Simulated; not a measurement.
# Cl4BiRb2, r2SCAN: a self-consistent calculation at fixed positions

Program: an electronic-structure code (development build), plane waves with its own PAW datasets. The cell is a known structure type with other elements put in, at an estimated volume. It was generated, and needn't be a real material.

## Input

Lengths are in Å, energies in eV and positions fractional. Keys for the starting density, mixing and convergence are left out.

```yaml
crystal:
  lattice:
    - [0.0, 5.423059, 0.0]
    - [5.423059, 0.0, 0.0]
    - [2.71153, 2.71153, -8.602943]
  atoms:
    - { symbol: Cl, position: [0.1586, 0.1586, 0.6828] }
    - { symbol: Cl, position: [0.8414, 0.8414, 0.3172] }
    - { symbol: Bi, position: [0.0, 0.0, 0.0] }
    - { symbol: Rb, position: [0.3554, 0.3554, 0.2892] }
    - { symbol: Rb, position: [0.6446, 0.6446, 0.7108] }
    - { symbol: Cl, position: [0.0, 0.5, 0.0] }
    - { symbol: Cl, position: [0.5, 0.0, 0.0] }
kpoints:
  mp_grid: { grid: [4, 4, 2], shift: [0.0, 0.0, 0.0] }
magnetization:
  spin_polarized: false
scf:
  occupations: { method: fermi_dirac }
  lower_state_search: "off"
hamiltonian:
  pseudopotentials: { kind: paw }
  xc: r2scan
basis:
  ecutwfc: 500
```

## Result

- Free energy: -23312.0044 eV per cell, -3330.2863 eV per atom (its zero depends on the PAW datasets)
- Energy extrapolated to zero smearing: -23312.0015 eV per cell
- Valence electrons: 61
- k-points at the start of the run: 14
- Spin: not polarised

Electrons near each atom are the smooth valence density's integral over a sphere (radii in Å: Cl 1.28, Bi 1.40, Rb 1.40). The spheres may overlap, only waves up to 11 Å⁻¹ are summed, and the values aren't ionic charges.

| Atom | Electrons |
|---|---|
| Cl 1 | 6.21 |
| Cl 2 | 6.21 |
| Bi 3 | 12.76 |
| Rb 4 | 7.43 |
| Rb 5 | 7.43 |
| Cl 6 | 6.25 |
| Cl 7 | 6.25 |

Long-wave Fourier components of the smooth valence density, as its integral over the cell times exp(-iG·r), in electrons:

| h k l | d, Å | Re | Im |
|---|---|---|---|
| 0 0 1 | 8.603 | 17.5 | 0.00 |
| 0 1 0 | 5.172 | 9.74 | 0.00 |
| 0 1 1 | 5.172 | 9.74 | 0.00 |
| 1 0 0 | 5.172 | 9.74 | 0.00 |
| 1 0 1 | 5.172 | 9.74 | 0.00 |
| 0 0 2 | 4.301 | 3.61 | 0.00 |
| 0 1 2 | 3.940 | 10.5 | 0.00 |
| 1 0 2 | 3.940 | 10.5 | 0.00 |
| 0 1 -1 | 3.940 | 10.5 | 0.00 |
| 1 0 -1 | 3.940 | 10.5 | 0.00 |
| 1 1 1 | 3.835 | 20.5 | 0.00 |
| 1 -1 0 | 3.835 | 20.5 | 0.00 |
| 1 1 2 | 3.502 | -5.45 | 0.00 |
| 1 1 0 | 3.502 | -5.45 | 0.00 |

This state isn't known to be the ground state.
